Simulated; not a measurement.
# CaPb3, PBE: a self-consistent calculation at fixed positions

Program: an electronic-structure code (development build), plane waves with its own PAW datasets. The cell is strained, with displaced atoms. It was generated, and needn't be a real material.

## Input

Lengths are in Å, energies in eV and positions fractional. Keys for the starting density, mixing and convergence are left out.

```yaml
crystal:
  lattice:
    - [5.060227, -0.16696, 0.011034]
    - [-0.16696, 4.907986, 0.024726]
    - [0.011034, 0.024726, 5.14709]
  atoms:
    - { symbol: Ca, position: [0.983026, 0.007664, 0.977178] }
    - { symbol: Pb, position: [0.982117, 0.508505, 0.54143] }
    - { symbol: Pb, position: [0.494505, 0.025003, 0.503756] }
    - { symbol: Pb, position: [0.523411, 0.469377, 0.007945] }
kpoints:
  mp_grid: { grid: [4, 4, 4], shift: [0.0, 0.5, 0.5] }
magnetization:
  spin_polarized: false
scf:
  occupations: { method: fermi_dirac }
  lower_state_search: "off"
hamiltonian:
  pseudopotentials: { kind: paw }
  xc: pbe
basis:
  ecutwfc: 420
```

## Result

- Free energy: -37537.2360 eV per cell, -9384.3090 eV per atom (its zero depends on the PAW datasets)
- Energy extrapolated to zero smearing: -37537.2073 eV per cell
- Valence electrons: 52
- k-points at the start of the run: 32
- Spin: not polarised

Electrons near each atom are the smooth valence density's integral over a sphere (radii in Å: Ca 1.40, Pb 1.40). The spheres may overlap, only waves up to 11 Å⁻¹ are summed, and the values aren't ionic charges.

| Atom | Electrons |
|---|---|
| Ca 1 | 8.39 |
| Pb 2 | 12.00 |
| Pb 3 | 11.99 |
| Pb 4 | 12.00 |

Long-wave Fourier components of the smooth valence density, as its integral over the cell times exp(-iG·r), in electrons:

| h k l | d, Å | Re | Im |
|---|---|---|---|
| 0 0 1 | 5.147 | -2.97 | 3.68 |
| 1 0 0 | 5.052 | -3.20 | 3.28 |
| 0 1 0 | 4.900 | -3.10 | -3.53 |
| 1 -1 0 | 3.641 | -2.83 | -5.13 |
| 1 0 1 | 3.614 | -2.47 | 4.76 |
| 1 0 -1 | 3.597 | -1.90 | -2.09 |
| 0 1 1 | 3.567 | -2.71 | -1.76 |
| 0 1 -1 | 3.531 | -2.44 | -0.36 |
| 1 1 0 | 3.405 | -2.31 | 1.27 |
| 1 -1 -1 | 2.978 | 26.6 | 2.58 |
| 1 -1 1 | 2.967 | 26.7 | -0.63 |
| 1 1 1 | 2.853 | 26.1 | -1.40 |
| 1 1 -1 | 2.826 | 25.7 | 1.71 |
| 0 0 2 | 2.573 | 22.5 | -2.62 |

This state isn't known to be the ground state.
